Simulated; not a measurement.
# Pd2Bi4, PBE with spin-orbit coupling: a self-consistent calculation at fixed positions

Program: an electronic-structure code (development build), plane waves with its own PAW datasets. The cell is strained, with displaced atoms. It was generated, and needn't be a real material.

## Input

Lengths are in Å, energies in eV and positions fractional. Keys for the starting density, mixing and convergence are left out.

```yaml
crystal:
  lattice:
    - [0.036425, 7.054221, -0.010006]
    - [3.277018, 0.018213, 0.070052]
    - [1.512356, 1.782322, -6.418251]
  atoms:
    - { symbol: Pd, position: [0.003533, 0.994865, 0.001062] }
    - { symbol: Pd, position: [0.498669, 0.974593, 0.009443] }
    - { symbol: Bi, position: [0.175713, 0.356547, 0.260841] }
    - { symbol: Bi, position: [0.678304, 0.346957, 0.2612] }
    - { symbol: Bi, position: [0.319958, 0.620891, 0.704834] }
    - { symbol: Bi, position: [0.81949, 0.629951, 0.727997] }
kpoints:
  mp_grid: { grid: [3, 6, 3], shift: [0.0, 0.5, 0.5] }
magnetization:
  noncollinear: true
  spin_orbit: true
scf:
  occupations: { method: fermi_dirac }
hamiltonian:
  pseudopotentials: { kind: paw_fr }
  xc: pbe
basis:
  ecutwfc: 420
```

## Result

- Free energy: -63704.3628 eV per cell, -10617.3938 eV per atom (its zero depends on the PAW datasets)
- Energy extrapolated to zero smearing: -63704.3081 eV per cell
- Valence electrons: 96
- k-points at the start of the run: 27
- Spin: spinor wavefunctions, with every site's spin moment under 0.01 μB

Electrons near each atom are the smooth valence density's integral over a sphere (radii in Å: Pd 1.40, Bi 1.40). The spheres may overlap, only waves up to 11 Å⁻¹ are summed, and the values aren't ionic charges.

| Atom | Electrons |
|---|---|
| Pd 1 | 17.26 |
| Pd 2 | 17.24 |
| Bi 3 | 12.88 |
| Bi 4 | 12.88 |
| Bi 5 | 12.83 |
| Bi 6 | 12.85 |

Long-wave Fourier components of the smooth valence density, as its integral over the cell times exp(-iG·r), in electrons:

| h k l | d, Å | Re | Im |
|---|---|---|---|
| 1 0 0 | 6.798 | 0.15 | -0.39 |
| 0 0 1 | 6.446 | 25.4 | -1.64 |
| 1 0 1 | 5.462 | 0.48 | 1.81 |
| 1 0 -1 | 4.157 | 0.89 | 0.17 |
| 2 0 1 | 3.405 | 1.12 | -3.41 |
| 2 0 0 | 3.399 | 3.24 | -0.82 |
| 1 0 2 | 3.270 | -2.57 | 0.92 |
| 0 0 2 | 3.223 | -7.68 | -6.18 |
| 0 1 0 | 3.207 | 2.40 | 0.76 |
| 0 1 1 | 3.142 | 2.60 | -1.51 |
| 1 -1 0 | 2.952 | 0.03 | 1.55 |
| 1 1 1 | 2.950 | -0.92 | -2.10 |
| 1 1 0 | 2.851 | 0.07 | -1.07 |
| 1 -1 -1 | 2.764 | 0.02 | -1.46 |

This state isn't known to be the ground state.
